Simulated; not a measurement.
# Ce6C3B2Zn3, PBE: a self-consistent calculation at fixed positions

Program: an electronic-structure code (development build), plane waves with its own PAW datasets. The cell is disordered. It was generated, and needn't be a real material.

## Input

Lengths are in Å, energies in eV and positions fractional. Keys for the starting density, mixing and convergence are left out.

```yaml
crystal:
  lattice:
    - [7.187946, 0.731258, 1.553177]
    - [0.366473, 5.198384, 0.879664]
    - [0.09653, 0.085918, 7.136756]
  atoms:
    - { symbol: Ce, position: [0.72853, 0.836002, 0.648788] }
    - { symbol: Ce, position: [0.152064, 0.265716, 0.050979] }
    - { symbol: Ce, position: [0.257321, 0.81164, 0.773122] }
    - { symbol: Ce, position: [0.578228, 0.323068, 0.86754] }
    - { symbol: C, position: [0.397656, 0.362102, 0.207763] }
    - { symbol: B, position: [0.778181, 0.660156, 0.325946] }
    - { symbol: B, position: [0.915295, 0.044072, 0.823412] }
    - { symbol: Zn, position: [0.060898, 0.982843, 0.425483] }
    - { symbol: Zn, position: [0.525572, 0.5622, 0.500653] }
    - { symbol: Zn, position: [0.776375, 0.775964, 0.030514] }
    - { symbol: Ce, position: [0.730818, 0.219753, 0.256816] }
    - { symbol: Ce, position: [0.091472, 0.393996, 0.60359] }
    - { symbol: C, position: [0.34931, 0.71966, 0.097673] }
    - { symbol: C, position: [0.316602, 0.622175, 0.349483] }
kpoints:
  mp_grid: { grid: [3, 4, 3], shift: [0.0, 0.0, 0.0] }
magnetization:
  spin_polarized: false
scf:
  occupations: { method: fermi_dirac }
  lower_state_search: "off"
hamiltonian:
  pseudopotentials: { kind: paw }
  xc: pbe
basis:
  ecutwfc: 420
```

## Result

- Free energy: -50466.3470 eV per cell, -3604.7391 eV per atom (its zero depends on the PAW datasets)
- Energy extrapolated to zero smearing: -50465.8919 eV per cell
- Valence electrons: 126
- k-points at the start of the run: 19
- Spin: not polarised

Electrons near each atom are the smooth valence density's integral over a sphere (radii in Å: Ce 1.40, C 1.06, B 1.15, Zn 1.40). The spheres may overlap, only waves up to 11 Å⁻¹ are summed, and the values aren't ionic charges.

| Atom | Electrons |
|---|---|
| Ce 1 | 9.69 |
| Ce 2 | 9.49 |
| Ce 3 | 9.62 |
| Ce 4 | 9.60 |
| C 5 | 3.64 |
| B 6 | 2.67 |
| B 7 | 2.74 |
| Zn 8 | 11.43 |
| Zn 9 | 11.87 |
| Zn 10 | 11.59 |
| Ce 11 | 9.55 |
| Ce 12 | 9.53 |
| C 13 | 3.48 |
| C 14 | 3.67 |

Long-wave Fourier components of the smooth valence density, as its integral over the cell times exp(-iG·r), in electrons:

| h k l | d, Å | Re | Im |
|---|---|---|---|
| 1 0 0 | 7.101 | -0.25 | 5.14 |
| 0 0 1 | 6.887 | -5.08 | 2.40 |
| 1 0 1 | 5.512 | 0.09 | 1.96 |
| 0 1 0 | 5.127 | -3.81 | 5.48 |
| 1 1 0 | 4.530 | 14.0 | 0.07 |
| 1 0 -1 | 4.521 | -4.87 | 5.34 |
| 0 1 1 | 4.421 | -4.66 | -5.12 |
| 1 1 1 | 4.310 | -14.8 | 1.49 |
| 1 -1 0 | 3.863 | 25.0 | 8.13 |
| 0 1 -1 | 3.861 | 10.1 | -5.38 |
| 2 0 0 | 3.550 | -9.61 | -15.1 |
| 0 0 2 | 3.443 | 11.2 | -1.06 |
| 2 0 1 | 3.442 | -13.4 | 12.1 |
| 1 1 -1 | 3.414 | -15.8 | 13.2 |

This state isn't known to be the ground state.
